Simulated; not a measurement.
# Ir2Hg4, r2SCAN: a self-consistent calculation at fixed positions

Program: an electronic-structure code (development build), plane waves with its own PAW datasets. The cell is a known structure type with other elements put in, at an estimated volume. It was generated, and needn't be a real material.

## Input

Lengths are in Å, energies in eV and positions fractional. Keys for the starting density, mixing and convergence are left out.

```yaml
crystal:
  lattice:
    - [5.64307, 0.0, 0.0]
    - [0.0, 6.529155, 0.0]
    - [0.0, 0.0, 3.228294]
  atoms:
    - { symbol: Ir, position: [0.0, 0.0, 0.0] }
    - { symbol: Ir, position: [0.5, 0.5, 0.5] }
    - { symbol: Hg, position: [0.1634, 0.3723, 0.0] }
    - { symbol: Hg, position: [0.8366, 0.6277, 0.0] }
    - { symbol: Hg, position: [0.6634, 0.1277, 0.5] }
    - { symbol: Hg, position: [0.3366, 0.8723, 0.5] }
kpoints:
  mp_grid: { grid: [3, 3, 6], shift: [0.0, 0.0, 0.0] }
magnetization:
  spin_polarized: false
scf:
  occupations: { method: fermi_dirac, width: 0.0118 }
  lower_state_search: "off"
hamiltonian:
  pseudopotentials: { kind: paw }
  xc: r2scan
basis:
  ecutwfc: 500
```

## Result

- Free energy: -79203.6896 eV per cell, -13200.6149 eV per atom (its zero depends on the PAW datasets)
- Energy extrapolated to zero smearing: -79203.6882 eV per cell
- Valence electrons: 114
- k-points at the start of the run: 16
- Spin: not polarised

Electrons near each atom are the smooth valence density's integral over a sphere (radii in Å: Ir 1.40, Hg 1.40). The spheres may overlap, only waves up to 11 Å⁻¹ are summed, and the values aren't ionic charges.

| Atom | Electrons |
|---|---|
| Ir 1 | 16.11 |
| Ir 2 | 16.11 |
| Hg 3 | 18.86 |
| Hg 4 | 18.86 |
| Hg 5 | 18.86 |
| Hg 6 | 18.86 |

Long-wave Fourier components of the smooth valence density, as its integral over the cell times exp(-iG·r), in electrons:

| h k l | d, Å | Re | Im |
|---|---|---|---|
| 1 1 0 | 4.269 | 3.53 | 0.00 |
| 1 -1 0 | 4.269 | 3.53 | 0.00 |
| 0 2 0 | 3.265 | 19.8 | 0.00 |
| 0 1 1 | 2.894 | -14.4 | 0.00 |
| 0 1 -1 | 2.894 | -14.4 | 0.00 |
| 1 2 0 | 2.826 | 40.4 | 0.00 |
| 1 -2 0 | 2.826 | -40.4 | 0.00 |
| 2 0 0 | 2.821 | -3.22 | 0.00 |
| 1 0 1 | 2.802 | 43.0 | 0.00 |
| 1 0 -1 | 2.802 | 43.0 | 0.00 |
| 2 1 0 | 2.590 | -27.7 | 0.00 |
| 2 -1 0 | 2.590 | 27.7 | 0.00 |
| 1 1 1 | 2.575 | -26.6 | 0.00 |
| 1 1 -1 | 2.575 | -26.6 | 0.00 |

This state isn't known to be the ground state.
